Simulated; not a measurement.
# Th2, r2SCAN: a self-consistent calculation at fixed positions

Program: an electronic-structure code (development build), plane waves with its own PAW datasets. The cell is a known structure type with other elements put in, then strained and with its atoms displaced. It was generated, and needn't be a real material.

## Input

Lengths are in Å, energies in eV and positions fractional. Keys for the starting density, mixing and convergence are left out.

```yaml
crystal:
  lattice:
    - [1.870451, 3.222902, -0.020009]
    - [-1.89222, 3.235471, -0.065635]
    - [0.072298, -0.078351, 6.061602]
  atoms:
    - { symbol: Th, position: [0.32473, 0.351965, 0.287139] }
    - { symbol: Th, position: [0.751848, 0.624675, 0.739529] }
kpoints:
  mp_grid: { grid: [6, 6, 3], shift: [0.0, 0.5, 0.5] }
magnetization:
  spin_polarized: false
scf:
  occupations: { method: fermi_dirac }
  lower_state_search: "off"
hamiltonian:
  pseudopotentials: { kind: paw }
  xc: r2scan
basis:
  ecutwfc: 500
```

## Result

- Free energy: -26488.7668 eV per cell, -13244.3834 eV per atom (its zero depends on the PAW datasets)
- Energy extrapolated to zero smearing: -26488.7233 eV per cell
- Valence electrons: 24
- k-points at the start of the run: 54
- Spin: not polarised

Electrons near each atom are the smooth valence density's integral over a sphere (radii in Å: Th 1.40). The spheres may overlap, only waves up to 11 Å⁻¹ are summed, and the values aren't ionic charges.

| Atom | Electrons |
|---|---|
| Th 1 | 8.53 |
| Th 2 | 8.53 |

Long-wave Fourier components of the smooth valence density, as its integral over the cell times exp(-iG·r), in electrons:

| h k l | d, Å | Re | Im |
|---|---|---|---|
| 0 0 1 | 6.059 | -2.67 | 0.23 |
| 0 1 0 | 3.259 | -5.75 | -0.42 |
| 1 0 0 | 3.242 | -1.92 | 0.47 |
| 1 1 0 | 3.228 | -5.00 | 0.84 |
| 0 0 2 | 3.029 | -7.03 | 1.19 |
| 0 1 -1 | 2.912 | 5.79 | 0.92 |
| 1 1 -1 | 2.880 | -4.73 | 0.40 |
| 1 0 1 | 2.867 | -5.86 | 1.97 |
| 1 0 -1 | 2.849 | 6.49 | -1.03 |
| 0 1 1 | 2.831 | -4.15 | 0.04 |
| 1 1 1 | 2.819 | 5.56 | -1.42 |
| 0 1 -2 | 2.257 | 1.49 | 0.37 |
| 1 1 -2 | 2.238 | 2.74 | 0.00 |
| 1 0 2 | 2.222 | 1.54 | -0.67 |

This state isn't known to be the ground state.
